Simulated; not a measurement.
# Sr2Ni2O4, r2SCAN: a self-consistent calculation at fixed positions

Program: an electronic-structure code (development build), plane waves with its own PAW datasets. The cell is strained, with displaced atoms. It was generated, and needn't be a real material.

## Input

Lengths are in Å, energies in eV and positions fractional. Keys for the starting density, mixing and convergence are left out.

```yaml
crystal:
  lattice:
    - [3.574234, -0.038673, -0.02712]
    - [1.875467, -8.238886, 0.004691]
    - [0.029649, 0.008734, -3.623045]
  atoms:
    - { symbol: Sr, position: [0.324906, 0.340455, 0.800538] }
    - { symbol: Sr, position: [0.616756, 0.678791, 0.272936] }
    - { symbol: Ni, position: [0.002313, 0.899, 0.72768] }
    - { symbol: Ni, position: [0.980616, 0.114185, 0.251615] }
    - { symbol: O, position: [0.968225, 0.119877, 0.710619] }
    - { symbol: O, position: [0.018788, 0.875178, 0.260832] }
    - { symbol: O, position: [0.166328, 0.655279, 0.788016] }
    - { symbol: O, position: [0.773057, 0.383909, 0.215242] }
kpoints:
  mp_grid: { grid: [5, 3, 5], shift: [0.0, 0.0, 0.0] }
magnetization:
  spin_polarized: true
scf:
  occupations: { method: fermi_dirac }
hamiltonian:
  pseudopotentials: { kind: paw }
  xc: r2scan
basis:
  ecutwfc: 500
```

## Result

- Free energy: -21079.0113 eV per cell, -2634.8764 eV per atom (its zero depends on the PAW datasets)
- Energy extrapolated to zero smearing: -21078.9742 eV per cell
- Valence electrons: 80
- k-points at the start of the run: 38
- Spin: collinear
- Total spin moment of the cell: about -0.5 μB

Electrons near each atom are the smooth valence density's integral over a sphere (radii in Å: Sr 1.40, Ni 1.38, O 0.95). The spheres may overlap, only waves up to 11 Å⁻¹ are summed, and the values aren't ionic charges. The spin moments are the program's own, from other spheres that don't overlap.

| Atom | Electrons | Spin moment, μB |
|---|---|---|
| Sr 1 | 8.21 | 0.00 |
| Sr 2 | 8.26 | 0.00 |
| Ni 3 | 18.76 | 0.31 |
| Ni 4 | 18.50 | -0.68 |
| O 5 | 5.87 | -0.09 |
| O 6 | 5.83 | 0.04 |
| O 7 | 5.67 | -0.02 |
| O 8 | 5.68 | 0.00 |

Long-wave Fourier components of the smooth valence density, as its integral over the cell times exp(-iG·r), in electrons:

| h k l | d, Å | Re | Im |
|---|---|---|---|
| 0 1 0 | 8.218 | 18.9 | 0.51 |
| 0 2 0 | 4.109 | -1.13 | 0.61 |
| 0 0 1 | 3.623 | -0.51 | -0.58 |
| 1 1 0 | 3.507 | 32.2 | 0.49 |
| 1 0 0 | 3.476 | 34.8 | 1.36 |
| 0 1 -1 | 3.321 | 4.46 | -3.42 |
| 0 1 1 | 3.309 | -14.0 | -1.24 |
| 1 2 0 | 3.023 | 9.70 | 0.97 |
| 1 -1 0 | 2.964 | 25.8 | 1.62 |
| 0 3 0 | 2.739 | -2.04 | -2.94 |
| 0 2 -1 | 2.724 | 14.5 | -0.46 |
| 0 2 1 | 2.711 | -16.5 | 1.97 |
| 1 1 1 | 2.538 | -25.1 | -0.31 |
| 1 0 1 | 2.529 | 10.7 | 0.81 |

This state isn't known to be the ground state.
